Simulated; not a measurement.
# TaKRb2F6, PBE: a self-consistent calculation at fixed positions

Program: an electronic-structure code (development build), plane waves with its own PAW datasets. The cell is a known structure type with other elements put in, then strained and with its atoms displaced. It was generated, and needn't be a real material.

## Input

Lengths are in Å, energies in eV and positions fractional. Keys for the starting density, mixing and convergence are left out.

```yaml
crystal:
  lattice:
    - [-0.023555, 4.334883, 4.649294]
    - [4.184532, 0.112684, 4.513055]
    - [4.360967, 4.375078, -0.063751]
  atoms:
    - { symbol: Ta, position: [0.999859, 0.993264, 0.985374] }
    - { symbol: K, position: [0.496023, 0.498405, 0.508307] }
    - { symbol: Rb, position: [0.227602, 0.26335, 0.262826] }
    - { symbol: Rb, position: [0.761406, 0.753671, 0.753109] }
    - { symbol: F, position: [0.788082, 0.22237, 0.22927] }
    - { symbol: F, position: [0.230743, 0.777026, 0.217878] }
    - { symbol: F, position: [0.222718, 0.781852, 0.768881] }
    - { symbol: F, position: [0.762298, 0.250281, 0.778519] }
    - { symbol: F, position: [0.218721, 0.213522, 0.79525] }
    - { symbol: F, position: [0.775392, 0.788006, 0.212485] }
kpoints:
  mp_grid: { grid: [4, 4, 4], shift: [0.0, 0.5, 0.0] }
magnetization:
  spin_polarized: false
scf:
  occupations: { method: fermi_dirac }
  lower_state_search: "off"
hamiltonian:
  pseudopotentials: { kind: paw }
  xc: pbe
basis:
  ecutwfc: 420
```

## Result

- Free energy: -22863.0784 eV per cell, -2286.3078 eV per atom (its zero depends on the PAW datasets)
- Energy extrapolated to zero smearing: -22862.9161 eV per cell
- Valence electrons: 82
- k-points at the start of the run: 32
- Spin: not polarised

Electrons near each atom are the smooth valence density's integral over a sphere (radii in Å: Ta 1.40, K 1.40, Rb 1.40, F 0.96). The spheres may overlap, only waves up to 11 Å⁻¹ are summed, and the values aren't ionic charges.

| Atom | Electrons |
|---|---|
| Ta 1 | 12.21 |
| K 2 | 8.03 |
| Rb 3 | 7.47 |
| Rb 4 | 7.47 |
| F 5 | 6.75 |
| F 6 | 6.76 |
| F 7 | 6.83 |
| F 8 | 6.79 |
| F 9 | 6.74 |
| F 10 | 6.75 |

Long-wave Fourier components of the smooth valence density, as its integral over the cell times exp(-iG·r), in electrons:

| h k l | d, Å | Re | Im |
|---|---|---|---|
| 0 0 1 | 5.180 | 9.79 | 1.17 |
| 1 0 0 | 5.106 | 10.4 | -0.12 |
| 1 1 1 | 5.084 | 8.04 | 1.18 |
| 0 1 0 | 4.906 | 8.72 | 0.19 |
| 1 1 0 | 4.609 | 17.5 | -0.71 |
| 1 0 1 | 4.296 | 16.7 | -0.01 |
| 0 1 1 | 4.279 | 16.8 | 0.93 |
| 1 0 -1 | 3.209 | 11.7 | 0.64 |
| 2 1 1 | 3.170 | 10.8 | 0.08 |
| 0 1 -1 | 3.115 | 11.3 | 0.61 |
| 1 1 2 | 3.088 | 10.3 | 0.58 |
| 1 2 1 | 3.067 | 10.2 | -0.68 |
| 1 -1 0 | 2.978 | 9.81 | -0.17 |
| 2 1 0 | 2.781 | -2.39 | -0.43 |

This state isn't known to be the ground state.
